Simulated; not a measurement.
# Ni2Se2, PBE: a self-consistent calculation at fixed positions

Program: an electronic-structure code (development build), plane waves with its own PAW datasets. The cell is a crystal's, with a point defect. It was generated, and needn't be a real material.

## Input

Lengths are in Å, energies in eV and positions fractional. Keys for the starting density, mixing and convergence are left out.

```yaml
crystal:
  lattice:
    - [0.049792, 3.968109, 0.011932]
    - [4.042262, 0.049792, -0.033459]
    - [2.10343, 1.988481, -6.698861]
  atoms:
    - { symbol: Ni, position: [0.731864, 0.261177, 0.519114] }
    - { symbol: Ni, position: [0.24789, 0.757449, 0.504779] }
    - { symbol: Se, position: [0.377115, 0.34345, 0.296848] }
    - { symbol: Se, position: [0.631547, 0.621288, 0.704287] }
kpoints:
  mp_grid: { grid: [5, 5, 3], shift: [0.0, 0.0, 0.0] }
magnetization:
  spin_polarized: false
scf:
  occupations: { method: fermi_dirac }
  lower_state_search: "off"
hamiltonian:
  pseudopotentials: { kind: paw }
  xc: pbe
basis:
  ecutwfc: 420
```

## Result

- Free energy: -22618.1731 eV per cell, -5654.5433 eV per atom (its zero depends on the PAW datasets)
- Energy extrapolated to zero smearing: -22618.0817 eV per cell
- Valence electrons: 68
- k-points at the start of the run: 38
- Spin: not polarised

Electrons near each atom are the smooth valence density's integral over a sphere (radii in Å: Ni 1.38, Se 1.40). The spheres may overlap, only waves up to 11 Å⁻¹ are summed, and the values aren't ionic charges.

| Atom | Electrons |
|---|---|
| Ni 1 | 17.63 |
| Ni 2 | 17.58 |
| Se 3 | 14.96 |
| Se 4 | 15.10 |

Long-wave Fourier components of the smooth valence density, as its integral over the cell times exp(-iG·r), in electrons:

| h k l | d, Å | Re | Im |
|---|---|---|---|
| 0 0 1 | 6.687 | -41.9 | 2.55 |
| 0 1 1 | 3.886 | -11.9 | -1.68 |
| 0 1 0 | 3.850 | -16.2 | -1.73 |
| 1 0 0 | 3.810 | -18.7 | 0.37 |
| 1 0 1 | 3.797 | -11.8 | 0.36 |
| 0 0 2 | 3.344 | 8.72 | -4.11 |
| 0 1 2 | 3.020 | 18.0 | 2.74 |
| 1 0 -1 | 2.973 | 21.7 | -0.09 |
| 0 1 -1 | 2.969 | 18.8 | 2.26 |
| 1 0 2 | 2.954 | 22.0 | -0.82 |
| 1 1 1 | 2.867 | -5.88 | 3.53 |
| 1 -1 0 | 2.796 | -5.52 | -6.05 |
| 1 1 2 | 2.642 | 15.9 | -4.39 |
| 1 1 0 | 2.628 | 23.3 | -0.07 |

This state isn't known to be the ground state.
